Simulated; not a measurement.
# LuBi2O4BrRh8B4, PBE: a self-consistent calculation at fixed positions

Program: an electronic-structure code (development build), plane waves with its own PAW datasets. The cell is a stack of two films. It was generated, and needn't be a real material.

## Input

Lengths are in Å, energies in eV and positions fractional. Keys for the starting density, mixing and convergence are left out.

```yaml
crystal:
  lattice:
    - [4.64283, -0.060549, -0.004598]
    - [-0.051134, 3.99323, -0.014297]
    - [-0.017246, -0.063497, 17.005568]
  atoms:
    - { symbol: Lu, position: [0.33979, 0.116838, 0.261962] }
    - { symbol: Bi, position: [0.850248, 0.684632, 0.155661] }
    - { symbol: Bi, position: [0.854014, 0.646524, 0.377478] }
    - { symbol: O, position: [0.81036, 0.136014, 0.201488] }
    - { symbol: O, position: [0.332167, 0.644054, 0.191579] }
    - { symbol: O, position: [0.877738, 0.102031, 0.335231] }
    - { symbol: O, position: [0.328299, 0.597523, 0.32231] }
    - { symbol: Br, position: [0.367027, 0.146263, 0.052929] }
    - { symbol: Rh, position: [0.955293, 0.717312, 0.73983] }
    - { symbol: Rh, position: [0.149795, 0.221704, 0.494494] }
    - { symbol: Rh, position: [0.475151, 0.72852, 0.932495] }
    - { symbol: Rh, position: [0.643029, 0.198367, 0.676106] }
    - { symbol: Rh, position: [0.860919, 0.696778, 0.554443] }
    - { symbol: Rh, position: [0.301266, 0.194057, 0.819202] }
    - { symbol: Rh, position: [0.364853, 0.713708, 0.616224] }
    - { symbol: Rh, position: [0.803455, 0.191629, 0.869308] }
    - { symbol: B, position: [0.533835, 0.688919, 0.767916] }
    - { symbol: B, position: [0.588229, 0.193796, 0.51105] }
    - { symbol: B, position: [0.048218, 0.719193, 0.913358] }
    - { symbol: B, position: [0.08554, 0.195459, 0.666056] }
kpoints:
  mp_grid: { grid: [4, 5, 1], shift: [0.0, 0.5, 0.0] }
magnetization:
  spin_polarized: false
scf:
  occupations: { method: fermi_dirac }
  lower_state_search: "off"
hamiltonian:
  pseudopotentials: { kind: paw }
  xc: pbe
basis:
  ecutwfc: 420
```

## Result

- Free energy: -96419.1773 eV per cell, -4820.9589 eV per atom (its zero depends on the PAW datasets)
- Energy extrapolated to zero smearing: -96418.9376 eV per cell
- Valence electrons: 234
- k-points at the start of the run: 11
- Spin: not polarised

Electrons near each atom are the smooth valence density's integral over a sphere (radii in Å: Lu 1.40, Bi 1.40, O 0.95, Br 1.40, Rh 1.40, B 1.15). The spheres may overlap, only waves up to 11 Å⁻¹ are summed, and the values aren't ionic charges.

| Atom | Electrons |
|---|---|
| Lu 1 | 22.91 |
| Bi 2 | 12.83 |
| Bi 3 | 12.91 |
| O 4 | 5.74 |
| O 5 | 5.64 |
| O 6 | 5.73 |
| O 7 | 5.64 |
| Br 8 | 6.01 |
| Rh 9 | 16.32 |
| Rh 10 | 16.21 |
| Rh 11 | 16.16 |
| Rh 12 | 16.37 |
| Rh 13 | 16.24 |
| Rh 14 | 16.24 |
| Rh 15 | 16.26 |
| Rh 16 | 16.23 |
| B 17 | 2.57 |
| B 18 | 2.45 |
| B 19 | 2.50 |
| B 20 | 2.54 |

Long-wave Fourier components of the smooth valence density, as its integral over the cell times exp(-iG·r), in electrons:

| h k l | d, Å | Re | Im |
|---|---|---|---|
| 0 0 1 | 17.005 | -20.8 | 18.5 |
| 0 0 2 | 8.503 | -34.6 | 3.81 |
| 0 0 3 | 5.668 | -12.9 | 38.3 |
| 1 0 0 | 4.642 | -1.55 | -3.03 |
| 1 0 -1 | 4.480 | -7.25 | 2.61 |
| 1 0 1 | 4.475 | -32.3 | -0.97 |
| 0 0 4 | 4.251 | -2.88 | 0.33 |
| 1 0 -2 | 4.078 | 1.33 | 1.71 |
| 1 0 2 | 4.070 | 10.6 | 7.67 |
| 0 1 0 | 3.992 | 11.3 | 1.68 |
| 0 1 -1 | 3.893 | 9.47 | 0.78 |
| 0 1 1 | 3.880 | 5.14 | -6.86 |
| 0 1 -2 | 3.624 | -36.3 | 8.06 |
| 0 1 2 | 3.603 | 6.02 | 21.8 |

This state isn't known to be the ground state.
